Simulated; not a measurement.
# As2CaZn2SrPt3Al2, a composed functional: a self-consistent calculation at fixed positions

Program: an electronic-structure code (development build), plane waves with its own PAW datasets. The cell is a stack of two films. It was generated, and needn't be a real material.

## Input

Lengths are in Å, energies in eV and positions fractional. Keys for the starting density, mixing and convergence are left out.

```yaml
crystal:
  lattice:
    - [4.776377, -0.023008, 0.05924]
    - [-2.408114, 4.19628, -0.08029]
    - [0.128061, -0.126482, 10.526759]
  atoms:
    - { symbol: As, position: [0.402884, 0.607554, 0.351896] }
    - { symbol: As, position: [0.751186, 0.333399, 0.145241] }
    - { symbol: Ca, position: [0.031263, 0.034087, 0.239627] }
    - { symbol: Zn, position: [0.459225, 0.730354, 0.050634] }
    - { symbol: Zn, position: [0.706332, 0.303853, 0.414956] }
    - { symbol: Sr, position: [0.541656, 0.365532, 0.859086] }
    - { symbol: Pt, position: [0.122896, 0.428773, 0.607427] }
    - { symbol: Pt, position: [0.034877, 0.870841, 0.620828] }
    - { symbol: Pt, position: [0.543726, 0.895715, 0.60255] }
    - { symbol: Al, position: [0.293359, 0.750499, 0.881309] }
    - { symbol: Al, position: [0.936946, 0.005565, 0.83132] }
kpoints:
  mp_grid: { grid: [4, 4, 2], shift: [0.5, 0.0, 0.0] }
magnetization:
  spin_polarized: false
scf:
  occupations: { method: fermi_dirac }
  lower_state_search: "off"
hamiltonian:
  pseudopotentials: { kind: paw }
  xc: { exchange: b88, correlation: lda }
basis:
  ecutwfc: 420
```

## Result

- Free energy: -61038.1803 eV per cell, -5548.9255 eV per atom (its zero depends on the PAW datasets)
- Energy extrapolated to zero smearing: -61038.1069 eV per cell
- Valence electrons: 134
- k-points at the start of the run: 16
- Spin: not polarised

Electrons near each atom are the smooth valence density's integral over a sphere (radii in Å: As 1.40, Ca 1.40, Zn 1.40, Sr 1.40, Pt 1.40, Al 1.40). The spheres may overlap, only waves up to 11 Å⁻¹ are summed, and the values aren't ionic charges.

| Atom | Electrons |
|---|---|
| As 1 | 14.06 |
| As 2 | 14.10 |
| Ca 3 | 8.62 |
| Zn 4 | 11.50 |
| Zn 5 | 11.17 |
| Sr 6 | 8.47 |
| Pt 7 | 17.69 |
| Pt 8 | 17.61 |
| Pt 9 | 17.77 |
| Al 10 | 2.68 |
| Al 11 | 2.46 |

Long-wave Fourier components of the smooth valence density, as its integral over the cell times exp(-iG·r), in electrons:

| h k l | d, Å | Re | Im |
|---|---|---|---|
| 0 0 1 | 10.522 | -28.8 | 2.34 |
| 0 0 2 | 5.261 | 4.67 | -32.0 |
| 0 1 0 | 4.184 | -7.96 | 4.86 |
| 1 -1 0 | 4.164 | -12.4 | 17.2 |
| 1 0 0 | 4.131 | -10.3 | 2.81 |
| 0 1 -1 | 3.920 | 6.63 | -15.2 |
| 1 -1 1 | 3.916 | 6.12 | -7.00 |
| 1 0 1 | 3.858 | 0.97 | 16.1 |
| 0 1 1 | 3.856 | -14.1 | 5.57 |
| 1 0 -1 | 3.833 | -21.4 | -0.97 |
| 1 -1 -1 | 3.828 | 2.00 | -11.6 |
| 0 0 3 | 3.507 | 16.1 | 16.9 |
| 1 -1 2 | 3.319 | -3.95 | 20.7 |
| 0 1 -2 | 3.313 | -13.9 | 22.0 |

This state isn't known to be the ground state.
